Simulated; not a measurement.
# Si2HoPt2, a composed functional: a self-consistent calculation at fixed positions

Program: an electronic-structure code (development build), plane waves with its own PAW datasets. The cell is a known structure type with other elements put in, at an estimated volume. It was generated, and needn't be a real material.

## Input

Lengths are in Å, energies in eV and positions fractional. Keys for the starting density, mixing and convergence are left out.

```yaml
crystal:
  lattice:
    - [0.0, 4.1931, 0.0]
    - [4.1931, 0.0, 0.0]
    - [2.09655, 2.09655, -4.833132]
  atoms:
    - { symbol: Si, position: [0.375, 0.375, 0.25] }
    - { symbol: Si, position: [0.625, 0.625, 0.75] }
    - { symbol: Ho, position: [0.0, 0.0, 0.0] }
    - { symbol: Pt, position: [0.75, 0.25, 0.5] }
    - { symbol: Pt, position: [0.25, 0.75, 0.5] }
kpoints:
  mp_grid: { grid: [5, 5, 4], shift: [0.5, 0.5, 0.5] }
magnetization:
  spin_polarized: false
scf:
  occupations: { method: fermi_dirac }
  lower_state_search: "off"
hamiltonian:
  pseudopotentials: { kind: paw }
  xc: { exchange: { b88: 0.85, rpbe: 0.15 }, correlation: vwn5 }
basis:
  ecutwfc: 420
```

## Result

- Free energy: -38037.2355 eV per cell, -7607.4471 eV per atom (its zero depends on the PAW datasets)
- Energy extrapolated to zero smearing: -38036.8793 eV per cell
- Valence electrons: 65
- k-points at the start of the run: 30
- Spin: not polarised

Electrons near each atom are the smooth valence density's integral over a sphere (radii in Å: Si 1.40, Ho 1.40, Pt 1.40). The spheres may overlap, only waves up to 11 Å⁻¹ are summed, and the values aren't ionic charges.

| Atom | Electrons |
|---|---|
| Si 1 | 3.93 |
| Si 2 | 3.93 |
| Ho 3 | 18.99 |
| Pt 4 | 17.35 |
| Pt 5 | 17.35 |

Long-wave Fourier components of the smooth valence density, as its integral over the cell times exp(-iG·r), in electrons:

| h k l | d, Å | Re | Im |
|---|---|---|---|
| 0 0 1 | 4.833 | -12.0 | 0.00 |
| 0 1 0 | 3.847 | 13.1 | 0.00 |
| 0 1 1 | 3.847 | 13.1 | 0.00 |
| 1 0 0 | 3.847 | 13.1 | 0.00 |
| 1 0 1 | 3.847 | 13.1 | 0.00 |
| 1 1 1 | 2.965 | -5.98 | 0.00 |
| 1 -1 0 | 2.965 | -5.98 | 0.00 |
| 0 1 2 | 2.555 | 12.9 | 0.00 |
| 0 1 -1 | 2.555 | 12.9 | 0.00 |
| 1 0 2 | 2.555 | 12.9 | 0.00 |
| 1 0 -1 | 2.555 | 12.9 | 0.00 |
| 1 1 0 | 2.527 | 30.1 | 0.00 |
| 1 1 2 | 2.527 | 30.1 | 0.00 |
| 1 -1 1 | 2.527 | 30.1 | 0.00 |

This state isn't known to be the ground state.
